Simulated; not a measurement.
# F, a composed functional: a self-consistent calculation at fixed positions

Program: an electronic-structure code (development build), plane waves with its own PAW datasets. The system is an isolated atom, molecule or cluster in a periodic box.

## Input

Lengths are in Å, energies in eV and positions fractional. Keys for the starting density, mixing and convergence are left out.

```yaml
crystal:
  lattice:
    - [11.032683, 0.0, 0.0]
    - [0.0, 8.989993, 0.0]
    - [0.0, 0.0, 9.828762]
  atoms:
    - { symbol: F, position: [0.459893, 0.038673, 0.462532] }
kpoints:
  mp_grid: { grid: [1, 1, 1], shift: [0.0, 0.0, 0.0] }
magnetization:
  spin_polarized: false
scf:
  occupations: { method: fermi_dirac }
  lower_state_search: "off"
hamiltonian:
  pseudopotentials: { kind: paw }
  xc: { exchange: rpw86, correlation: lyp }
basis:
  ecutwfc: 420
```

## Result

- Free energy: -811.8771 eV per cell, -811.8771 eV per atom (its zero depends on the PAW datasets)
- Energy extrapolated to zero smearing: -811.7419 eV per cell
- Valence electrons: 7
- k-points at the start of the run: 1
- Spin: not polarised

Electrons near each atom are the smooth valence density's integral over a sphere (radii in Å: F 0.96). The spheres may overlap, only waves up to 11 Å⁻¹ are summed, and the values aren't ionic charges.

| Atom | Electrons |
|---|---|
| F 1 | 6.22 |

Long-wave Fourier components of the smooth valence density, as its integral over the cell times exp(-iG·r), in electrons:

| h k l | d, Å | Re | Im |
|---|---|---|---|
| 1 0 0 | 11.033 | -6.62 | -1.71 |
| 0 0 1 | 9.829 | -6.61 | -1.59 |
| 0 1 0 | 8.990 | 6.56 | -1.63 |
| 1 0 1 | 7.339 | 5.87 | 3.11 |
| 1 0 -1 | 7.339 | 6.64 | 0.11 |
| 1 1 0 | 6.969 | -6.61 | -0.06 |
| 1 -1 0 | 6.969 | -5.82 | -3.14 |
| 0 1 1 | 6.634 | -6.57 | 0.05 |
| 0 1 -1 | 6.634 | -5.83 | 3.02 |
| 1 1 1 | 5.685 | 6.24 | 1.55 |
| 1 1 -1 | 5.685 | 6.26 | -1.44 |
| 1 -1 1 | 5.685 | 4.79 | 4.29 |
| 1 -1 -1 | 5.685 | 6.21 | 1.65 |
| 2 0 0 | 5.516 | 5.60 | 3.09 |

This state isn't known to be the ground state.
